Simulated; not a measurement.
# Tb2Mn6, PBE: a self-consistent calculation at fixed positions

Program: an electronic-structure code (development build), plane waves with its own PAW datasets. The cell is a known structure type with other elements put in, at an estimated volume. It was generated, and needn't be a real material.

## Input

Lengths are in Å, energies in eV and positions fractional. Keys for the starting density, mixing and convergence are left out.

```yaml
crystal:
  lattice:
    - [5.76657742, 0.0, 0.0]
    - [-2.88328871, 4.99400483, 0.0]
    - [0.0, 0.0, 4.31289196]
  atoms:
    - { symbol: Tb, position: [0.3333, 0.6667, 0.25] }
    - { symbol: Tb, position: [0.6666, 0.3333, 0.75] }
    - { symbol: Mn, position: [0.833, 0.666, 0.25] }
    - { symbol: Mn, position: [0.167, 0.833, 0.75] }
    - { symbol: Mn, position: [0.334, 0.167, 0.25] }
    - { symbol: Mn, position: [0.167, 0.334, 0.75] }
    - { symbol: Mn, position: [0.833, 0.167, 0.25] }
    - { symbol: Mn, position: [0.666, 0.833, 0.75] }
kpoints:
  mp_grid: { grid: [4, 4, 4], shift: [0.0, 0.0, 0.0] }
magnetization:
  spin_polarized: true
scf:
  occupations: { method: cold, width: 0.0321 }
hamiltonian:
  pseudopotentials: { kind: paw }
  xc: pbe
basis:
  ecutwfc: 420
```

## Result

- Free energy: -43276.9480 eV per cell, -5409.6185 eV per atom (its zero depends on the PAW datasets)
- Energy extrapolated to zero smearing: -43276.9475 eV per cell
- Valence electrons: 128
- k-points at the start of the run: 36 (the crystal's symmetry wasn't imposed)
- Spin: collinear
- Total spin moment of the cell: about 5.8 μB

Electrons near each atom are the smooth valence density's integral over a sphere (radii in Å: Tb 1.40, Mn 1.40). The spheres may overlap, only waves up to 11 Å⁻¹ are summed, and the values aren't ionic charges. The spin moments are the program's own, from other spheres that don't overlap.

| Atom | Electrons | Spin moment, μB |
|---|---|---|
| Tb 1 | 17.20 | -6.09 |
| Tb 2 | 17.20 | -6.09 |
| Mn 3 | 14.48 | 2.97 |
| Mn 4 | 14.49 | 2.97 |
| Mn 5 | 14.49 | 2.97 |
| Mn 6 | 14.48 | 2.97 |
| Mn 7 | 14.49 | 2.97 |
| Mn 8 | 14.49 | 2.97 |

Long-wave Fourier components of the smooth valence density, as its integral over the cell times exp(-iG·r), in electrons:

| h k l | d, Å | Re | Im |
|---|---|---|---|
| 0 1 0 | 4.994 | -2.66 | 0.00 |
| 1 0 0 | 4.994 | -2.67 | 0.00 |
| 1 -1 0 | 4.994 | -2.67 | 0.00 |
| 0 1 1 | 3.264 | 2.25 | 0.00 |
| 0 1 -1 | 3.264 | -2.25 | 0.00 |
| 1 0 1 | 3.264 | -2.24 | -0.01 |
| 1 0 -1 | 3.264 | 2.24 | 0.01 |
| 1 -1 1 | 3.264 | 2.25 | 0.01 |
| 1 -1 -1 | 3.264 | -2.25 | -0.01 |
| 1 1 0 | 2.883 | 2.05 | 0.01 |
| 1 -2 0 | 2.883 | 2.05 | 0.01 |
| 2 -1 0 | 2.883 | 2.05 | 0.01 |
| 0 2 0 | 2.497 | -37.2 | 0.00 |
| 2 0 0 | 2.497 | -37.1 | -0.01 |

This state isn't known to be the ground state. An open f shell has many self-consistent states, and a run often ends in a higher one.
